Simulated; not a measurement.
# Ag5K2Se4, PBE: a self-consistent calculation at fixed positions

Program: an electronic-structure code (development build), plane waves with its own PAW datasets. The cell is a crystal's, with a point defect. It was generated, and needn't be a real material.

## Input

Lengths are in Å, energies in eV and positions fractional. Keys for the starting density, mixing and convergence are left out.

```yaml
crystal:
  lattice:
    - [0.009449, 4.331538, -0.0178]
    - [8.047542, -2.147869, -0.024458]
    - [3.694519, 0.040229, -7.870653]
  atoms:
    - { symbol: Ag, position: [0.71854, 0.364847, 0.555561] }
    - { symbol: Ag, position: [0.318408, 0.618263, 0.468443] }
    - { symbol: K, position: [0.113232, 0.273123, 0.952837] }
    - { symbol: K, position: [0.841976, 0.726396, 0.054693] }
    - { symbol: Ag, position: [0.570462, 0.172019, 0.354053] }
    - { symbol: Ag, position: [0.477875, 0.81356, 0.65224] }
    - { symbol: Se, position: [0.538047, 0.0259, 0.79239] }
    - { symbol: Se, position: [0.441108, 0.947902, 0.22331] }
    - { symbol: Se, position: [0.199912, 0.405584, 0.296861] }
    - { symbol: Se, position: [0.791378, 0.575618, 0.717843] }
    - { symbol: Ag, position: [0.07714, 0.114678, 0.60613] }
kpoints:
  mp_grid: { grid: [4, 3, 3], shift: [0.5, 0.5, 0.5] }
magnetization:
  spin_polarized: false
scf:
  occupations: { method: fermi_dirac }
  lower_state_search: "off"
hamiltonian:
  pseudopotentials: { kind: paw }
  xc: pbe
basis:
  ecutwfc: 420
```

## Result

- Free energy: -62908.7167 eV per cell, -5718.9742 eV per atom (its zero depends on the PAW datasets)
- Energy extrapolated to zero smearing: -62908.6375 eV per cell
- Valence electrons: 177
- k-points at the start of the run: 18
- Spin: not polarised

Electrons near each atom are the smooth valence density's integral over a sphere (radii in Å: Ag 1.40, K 1.40, Se 1.40). The spheres may overlap, only waves up to 11 Å⁻¹ are summed, and the values aren't ionic charges.

| Atom | Electrons |
|---|---|
| Ag 1 | 18.11 |
| Ag 2 | 18.05 |
| K 3 | 7.84 |
| K 4 | 7.84 |
| Ag 5 | 18.07 |
| Ag 6 | 18.10 |
| Se 7 | 15.10 |
| Se 8 | 14.94 |
| Se 9 | 14.96 |
| Se 10 | 14.98 |
| Ag 11 | 18.12 |

Long-wave Fourier components of the smooth valence density, as its integral over the cell times exp(-iG·r), in electrons:

| h k l | d, Å | Re | Im |
|---|---|---|---|
| 0 0 1 | 7.855 | -54.8 | 13.6 |
| 0 1 0 | 7.275 | 4.74 | -11.3 |
| 0 1 1 | 7.054 | 0.35 | 15.7 |
| 0 1 -1 | 4.468 | 25.9 | 5.51 |
| 0 1 2 | 4.315 | -2.35 | -11.4 |
| 1 0 0 | 4.152 | -33.5 | -1.76 |
| 1 -1 0 | 4.151 | -30.3 | 11.2 |
| 0 2 1 | 4.023 | 15.3 | 15.5 |
| 0 0 2 | 3.928 | -15.5 | -13.9 |
| 1 0 1 | 3.886 | -8.86 | 10.7 |
| 1 -1 -1 | 3.857 | 6.95 | -16.0 |
| 0 2 0 | 3.638 | 5.06 | -10.8 |
| 0 2 2 | 3.527 | -18.4 | -5.31 |
| 1 -1 1 | 3.508 | 19.1 | 1.67 |

This state isn't known to be the ground state.
